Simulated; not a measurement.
# PrTe2K, r2SCAN: a self-consistent calculation at fixed positions

Program: an electronic-structure code (development build), plane waves with its own PAW datasets. The cell is a known structure type with other elements put in, then strained and with its atoms displaced. It was generated, and needn't be a real material.

## Input

Lengths are in Å, energies in eV and positions fractional. Keys for the starting density, mixing and convergence are left out.

```yaml
crystal:
  lattice:
    - [2.287358, 4.060664, -0.00381]
    - [-2.423276, 4.139136, 0.043793]
    - [-0.039397, -2.692192, 8.504011]
  atoms:
    - { symbol: Pr, position: [0.036731, 0.954143, 0.995995], spin: 2.0 }
    - { symbol: Te, position: [0.258648, 0.275541, 0.777675] }
    - { symbol: Te, position: [0.695832, 0.77155, 0.219844] }
    - { symbol: K, position: [0.476479, 0.440529, 0.471279] }
kpoints:
  mp_grid: { grid: [5, 5, 2], shift: [0.0, 0.5, 0.5] }
magnetization:
  spin_polarized: true
scf:
  occupations: { method: cold, width: 0.0495 }
hamiltonian:
  pseudopotentials: { kind: paw }
  xc: r2scan
basis:
  ecutwfc: 500
```

## Result

- Free energy: -22487.2841 eV per cell, -5621.8210 eV per atom (its zero depends on the PAW datasets)
- Energy extrapolated to zero smearing: -22487.2841 eV per cell
- Valence electrons: 54
- k-points at the start of the run: 25
- Spin: collinear
- Total spin moment of the cell: about 2.0 μB

Electrons near each atom are the smooth valence density's integral over a sphere (radii in Å: Pr 1.40, Te 1.40, K 1.40). The spheres may overlap, only waves up to 11 Å⁻¹ are summed, and the values aren't ionic charges. The spin moments are the program's own, from other spheres that don't overlap.

| Atom | Electrons | Spin moment, μB |
|---|---|---|
| Pr 1 | 10.27 | 2.10 |
| Te 2 | 14.17 | -0.06 |
| Te 3 | 14.22 | -0.05 |
| K 4 | 7.82 | 0.00 |

Long-wave Fourier components of the smooth valence density, as the integral over the cell of the density times exp(-iG·r), in electrons:

| h k l | d, Å | Re | Im |
|---|---|---|---|
| 0 0 1 | 8.516 | 8.76 | -1.11 |
| 0 0 2 | 4.258 | -8.60 | 2.33 |
| 0 1 0 | 4.103 | 1.33 | 0.00 |
| 1 1 -1 | 4.040 | 2.49 | -1.86 |
| 1 0 0 | 3.969 | -3.28 | -3.32 |
| 0 1 -1 | 3.915 | -9.19 | 6.70 |
| 1 1 0 | 3.913 | -9.73 | 3.61 |
| 1 0 -1 | 3.853 | -9.40 | -5.20 |
| 0 1 1 | 3.511 | 32.1 | 2.13 |
| 1 1 -2 | 3.435 | 33.0 | 0.52 |
| 1 0 1 | 3.386 | 30.7 | 3.38 |
| 1 1 1 | 3.211 | -5.64 | -2.96 |
| 0 1 -2 | 3.183 | -6.20 | 2.51 |
| 1 0 -2 | 3.181 | -2.66 | -1.03 |

This state isn't known to be the ground state. An open f shell has many self-consistent states, and a run often ends in a higher one.
